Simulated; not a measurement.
# O2Ir2In8, a composed functional: a self-consistent calculation at fixed positions

Program: an electronic-structure code (development build), plane waves with its own PAW datasets. The cell is a known structure type with other elements put in, at an estimated volume. It was generated, and needn't be a real material.

## Input

Lengths are in Å, energies in eV and positions fractional. Keys for the starting density, mixing and convergence are left out.

```yaml
crystal:
  lattice:
    - [4.23226, 0.0, 0.0]
    - [2.11613, -7.913165, 0.0]
    - [0.0, 0.0, -6.777703]
  atoms:
    - { symbol: O, position: [0.3748, 0.2504, 0.75] }
    - { symbol: O, position: [0.6252, 0.7496, 0.25] }
    - { symbol: Ir, position: [0.71906, 0.56188, 0.75] }
    - { symbol: Ir, position: [0.28094, 0.43812, 0.25] }
    - { symbol: In, position: [0.18587, 0.62826, 0.9552] }
    - { symbol: In, position: [0.81413, 0.37174, 0.4552] }
    - { symbol: In, position: [0.81413, 0.37174, 0.0448] }
    - { symbol: In, position: [0.18587, 0.62826, 0.5448] }
    - { symbol: In, position: [0.56541, 0.86918, 0.75] }
    - { symbol: In, position: [0.43459, 0.13082, 0.25] }
    - { symbol: In, position: [0.0, 0.0, 0.0] }
    - { symbol: In, position: [0.0, 0.0, 0.5] }
kpoints:
  mp_grid: { grid: [5, 3, 3], shift: [0.0, 0.5, 0.5] }
magnetization:
  spin_polarized: false
scf:
  occupations: { method: fermi_dirac }
  lower_state_search: "off"
hamiltonian:
  pseudopotentials: { kind: paw }
  xc: { exchange: rpw86, correlation: none }
basis:
  ecutwfc: 420
```

## Result

- Free energy: -69478.9029 eV per cell, -5789.9086 eV per atom (its zero depends on the PAW datasets)
- Energy extrapolated to zero smearing: -69478.7918 eV per cell
- Valence electrons: 150
- k-points at the start of the run: 16
- Spin: not polarised

Electrons near each atom are the smooth valence density's integral over a sphere (radii in Å: O 0.95, Ir 1.40, In 1.40). The spheres may overlap, only waves up to 11 Å⁻¹ are summed, and the values aren't ionic charges.

| Atom | Electrons |
|---|---|
| O 1 | 5.36 |
| O 2 | 5.36 |
| Ir 3 | 16.50 |
| Ir 4 | 16.50 |
| In 5 | 11.82 |
| In 6 | 11.82 |
| In 7 | 11.82 |
| In 8 | 11.82 |
| In 9 | 11.72 |
| In 10 | 11.72 |
| In 11 | 11.56 |
| In 12 | 11.56 |

Long-wave Fourier components of the smooth valence density, as its integral over the cell times exp(-iG·r), in electrons:

| h k l | d, Å | Re | Im |
|---|---|---|---|
| 0 1 0 | 7.913 | -22.0 | 0.00 |
| 0 1 1 | 5.148 | -23.2 | 0.00 |
| 0 1 -1 | 5.148 | 23.2 | 0.00 |
| 1 0 0 | 4.089 | 3.88 | 0.00 |
| 1 1 0 | 4.089 | 3.88 | 0.00 |
| 0 2 0 | 3.957 | 22.8 | 0.00 |
| 1 0 1 | 3.501 | -13.5 | 0.00 |
| 1 0 -1 | 3.501 | 13.5 | 0.00 |
| 1 1 1 | 3.501 | 13.5 | 0.00 |
| 1 1 -1 | 3.501 | -13.5 | 0.00 |
| 0 2 1 | 3.417 | 8.37 | 0.00 |
| 0 2 -1 | 3.417 | -8.37 | 0.00 |
| 0 0 2 | 3.389 | -4.03 | 0.00 |
| 1 2 0 | 3.301 | -0.67 | 0.00 |

This state isn't known to be the ground state.
